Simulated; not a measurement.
# Yb2Zn2Si2, r2SCAN with spin-orbit coupling: a self-consistent calculation at fixed positions

Program: an electronic-structure code (development build), plane waves with its own PAW datasets. The cell is a known structure type with other elements put in, then strained and with its atoms displaced. It was generated, and needn't be a real material.

## Input

Lengths are in Å, energies in eV and positions fractional. Keys for the starting density, mixing and convergence are left out.

```yaml
crystal:
  lattice:
    - [2.178625, 3.830304, 0.001764]
    - [-2.199812, 3.842536, 0.001851]
    - [-0.00014, 0.003357, 7.047141]
  atoms:
    - { symbol: Yb, position: [0.9889, 0.010252, 0.243445], spin: 1, spin_axis: [-2.0e-05, 0.00048, 1.0] }
    - { symbol: Yb, position: [0.991003, 0.997207, 0.745934], spin: 1, spin_axis: [-2.0e-05, 0.00048, 1.0] }
    - { symbol: Zn, position: [0.345975, 0.336944, 0.05446] }
    - { symbol: Zn, position: [0.66037, 0.677634, 0.540716] }
    - { symbol: Si, position: [0.306179, 0.342909, 0.465537] }
    - { symbol: Si, position: [0.681373, 0.668, 0.97987] }
kpoints:
  mp_grid: { grid: [5, 5, 3], shift: [0.0, 0.0, 0.5] }
magnetization:
  noncollinear: true
  spin_orbit: true
scf:
  occupations: { method: fermi_dirac }
hamiltonian:
  pseudopotentials: { kind: paw_fr }
  xc: r2scan
basis:
  ecutwfc: 500
```

## Result

- Free energy: -35491.8693 eV per cell, -5915.3115 eV per atom (its zero depends on the PAW datasets)
- Energy extrapolated to zero smearing: -35491.7687 eV per cell
- Valence electrons: 80
- k-points at the start of the run: 75
- Spin: spinor wavefunctions, with every site's spin moment under 0.01 μB

Electrons near each atom are the smooth valence density's integral over a sphere (radii in Å: Yb 1.40, Zn 1.40, Si 1.40). The spheres may overlap, only waves up to 11 Å⁻¹ are summed, and the values aren't ionic charges.

| Atom | Electrons |
|---|---|
| Yb 1 | 22.09 |
| Yb 2 | 22.03 |
| Zn 3 | 11.42 |
| Zn 4 | 11.39 |
| Si 5 | 3.29 |
| Si 6 | 3.30 |

Long-wave Fourier components of the smooth valence density, as its integral over the cell times exp(-iG·r), in electrons:

| h k l | d, Å | Re | Im |
|---|---|---|---|
| 0 0 1 | 7.047 | 0.12 | -1.20 |
| 1 1 0 | 3.836 | 26.0 | 2.05 |
| 0 1 0 | 3.812 | 26.0 | -0.37 |
| 1 0 0 | 3.794 | 25.1 | 2.51 |
| 0 0 2 | 3.524 | -17.6 | -11.6 |
| 1 1 1 | 3.371 | 5.31 | 12.8 |
| 1 1 -1 | 3.368 | -2.55 | 12.7 |
| 0 1 1 | 3.353 | -6.74 | -11.9 |
| 0 1 -1 | 3.352 | 6.27 | -13.3 |
| 1 0 1 | 3.341 | -4.66 | -11.0 |
| 1 0 -1 | 3.340 | 4.66 | -12.1 |
| 1 1 2 | 2.596 | -35.2 | 0.26 |
| 1 1 -2 | 2.594 | -37.6 | -3.21 |
| 0 1 2 | 2.588 | -37.1 | 3.66 |

This state isn't known to be the ground state.
